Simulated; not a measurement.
# O8Ca2Ge2Li4, a composed functional: a self-consistent calculation at fixed positions

Program: an electronic-structure code (development build), plane waves with its own PAW datasets. The cell is a slab in vacuum. It was generated, and needn't be a real material.

## Input

Lengths are in Å, energies in eV and positions fractional. Keys for the starting density, mixing and convergence are left out.

```yaml
crystal:
  lattice:
    - [4.952961, 0.0, 0.0]
    - [-2.184233, 4.508181, 0.0]
    - [0.0, 0.0, 20.237607]
  atoms:
    - { symbol: O, position: [0.991184, 0.301696, 0.155771] }
    - { symbol: O, position: [0.640223, 0.698134, 0.357435] }
    - { symbol: O, position: [0.012873, 0.388761, 0.009544] }
    - { symbol: O, position: [0.583442, 0.718042, 0.223063] }
    - { symbol: O, position: [0.765043, 0.822292, 0.082144] }
    - { symbol: O, position: [0.316543, 0.098862, 0.27984] }
    - { symbol: O, position: [0.445681, 0.118093, 0.096392] }
    - { symbol: O, position: [0.037025, 0.509218, 0.297802] }
    - { symbol: Ca, position: [0.095225, 0.869338, 0.191805] }
    - { symbol: Ca, position: [0.670307, 0.177862, 0.396507] }
    - { symbol: Ge, position: [0.803139, 0.174865, 0.085815] }
    - { symbol: Ge, position: [0.413245, 0.540667, 0.289412] }
    - { symbol: Li, position: [0.187135, 0.818593, 0.037769] }
    - { symbol: Li, position: [0.733174, 0.216845, 0.244801] }
    - { symbol: Li, position: [0.467165, 0.511935, 0.13136] }
    - { symbol: Li, position: [0.033079, 0.840869, 0.329627] }
kpoints:
  mp_grid: { grid: [4, 4, 1], shift: [0.5, 0.5, 0.0] }
magnetization:
  spin_polarized: false
scf:
  occupations: { method: fermi_dirac, width: 0.0384 }
  lower_state_search: "off"
hamiltonian:
  pseudopotentials: { kind: paw }
  xc:
    exchange: { pbe: { weight: 1.0, kappa: 0.717, mu: 0.1183 } }
    correlation: lyp
basis:
  ecutwfc: 420
```

## Result

- Free energy: -17363.8913 eV per cell, -1085.2432 eV per atom (its zero depends on the PAW datasets)
- Energy extrapolated to zero smearing: -17363.8617 eV per cell
- Valence electrons: 108
- k-points at the start of the run: 8
- Spin: not polarised

Electrons near each atom are the smooth valence density's integral over a sphere (radii in Å: O 0.95, Ca 1.40, Ge 1.40, Li 1.40). The spheres may overlap, only waves up to 11 Å⁻¹ are summed, and the values aren't ionic charges.

| Atom | Electrons |
|---|---|
| O 1 | 5.79 |
| O 2 | 5.72 |
| O 3 | 5.45 |
| O 4 | 5.81 |
| O 5 | 5.73 |
| O 6 | 5.66 |
| O 7 | 5.78 |
| O 8 | 5.71 |
| Ca 9 | 8.57 |
| Ca 10 | 8.27 |
| Ge 11 | 15.52 |
| Ge 12 | 14.93 |
| Li 13 | 3.05 |
| Li 14 | 3.31 |
| Li 15 | 3.36 |
| Li 16 | 4.50 |

Long-wave Fourier components of the smooth valence density, as its integral over the cell times exp(-iG·r), in electrons:

| h k l | d, Å | Re | Im |
|---|---|---|---|
| 0 0 1 | 20.238 | 21.8 | -77.7 |
| 0 0 2 | 10.119 | -20.4 | -12.1 |
| 0 0 3 | 6.746 | 14.5 | -10.3 |
| 0 0 4 | 5.059 | -5.60 | -25.3 |
| 0 1 0 | 4.508 | -0.71 | -6.22 |
| 1 0 0 | 4.457 | -1.57 | 10.4 |
| 0 1 1 | 4.400 | 8.10 | -5.41 |
| 0 1 -1 | 4.400 | 6.01 | -11.0 |
| 1 0 1 | 4.353 | 15.9 | 10.1 |
| 1 0 -1 | 4.353 | 10.9 | -1.56 |
| 1 -1 0 | 4.221 | -5.31 | 13.2 |
| 1 -1 1 | 4.132 | 0.59 | 4.28 |
| 1 -1 -1 | 4.132 | -13.9 | 9.54 |
| 0 1 2 | 4.118 | 1.91 | -26.6 |

This state isn't known to be the ground state.
